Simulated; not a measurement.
# O4Ta4, a composed functional: a self-consistent calculation at fixed positions

Program: an electronic-structure code (development build), plane waves with its own PAW datasets. The cell is strained, with displaced atoms. It was generated, and needn't be a real material.

## Input

Lengths are in Å, energies in eV and positions fractional. Keys for the starting density, mixing and convergence are left out.

```yaml
crystal:
  lattice:
    - [-2.213464, 4.389751, 2.187817]
    - [2.208988, -2.219418, 4.420243]
    - [2.205992, 2.196196, -0.010113]
  atoms:
    - { symbol: O, position: [0.976097, 0.963584, 0.057756] }
    - { symbol: O, position: [0.998614, 0.506543, 0.488591] }
    - { symbol: O, position: [0.480727, 0.766867, 0.782849] }
    - { symbol: O, position: [0.51213, 0.223499, 0.248504] }
    - { symbol: Ta, position: [0.240637, 0.368997, 0.847049] }
    - { symbol: Ta, position: [0.238634, 0.873116, 0.340068] }
    - { symbol: Ta, position: [0.740938, 0.15028, 0.627618] }
    - { symbol: Ta, position: [0.76691, 0.634973, 0.080647] }
kpoints:
  mp_grid: { grid: [4, 4, 6], shift: [0.5, 0.5, 0.5] }
magnetization:
  spin_polarized: false
scf:
  occupations: { method: gaussian, width: 0.1033 }
  lower_state_search: "off"
hamiltonian:
  pseudopotentials: { kind: paw }
  xc: { exchange: { pbe: 0.61, rpbe: 0.39 }, correlation: lyp }
basis:
  ecutwfc: 420
```

## Result

- Free energy: -41969.8545 eV per cell, -5246.2318 eV per atom (its zero depends on the PAW datasets)
- Energy extrapolated to zero smearing: -41969.8397 eV per cell
- Valence electrons: 76
- k-points at the start of the run: 48
- Spin: not polarised

Electrons near each atom are the smooth valence density's integral over a sphere (radii in Å: O 0.95, Ta 1.40). The spheres may overlap, only waves up to 11 Å⁻¹ are summed, and the values aren't ionic charges.

| Atom | Electrons |
|---|---|
| O 1 | 5.94 |
| O 2 | 5.91 |
| O 3 | 5.84 |
| O 4 | 5.90 |
| Ta 5 | 11.42 |
| Ta 6 | 11.84 |
| Ta 7 | 11.74 |
| Ta 8 | 11.77 |

Long-wave Fourier components of the smooth valence density, as its integral over the cell times exp(-iG·r), in electrons:

| h k l | d, Å | Re | Im |
|---|---|---|---|
| 0 1 0 | 5.332 | 0.72 | 0.64 |
| 1 0 0 | 5.080 | 1.81 | 0.56 |
| 1 -1 0 | 4.053 | -3.49 | -2.64 |
| 1 1 0 | 3.391 | -0.97 | 2.08 |
| 0 0 1 | 2.982 | 2.05 | -0.52 |
| 1 0 1 | 2.970 | -1.05 | -1.03 |
| 0 2 0 | 2.666 | -3.25 | 1.23 |
| 1 -1 1 | 2.658 | -0.59 | -0.49 |
| 0 1 1 | 2.658 | 2.52 | 0.22 |
| 1 -2 0 | 2.554 | -6.13 | -3.41 |
| 0 1 -1 | 2.551 | -5.94 | 7.26 |
| 2 0 0 | 2.540 | -5.72 | 0.73 |
| 1 1 1 | 2.536 | -5.18 | -3.16 |
| 2 -1 0 | 2.469 | 3.98 | -1.48 |

This state isn't known to be the ground state.
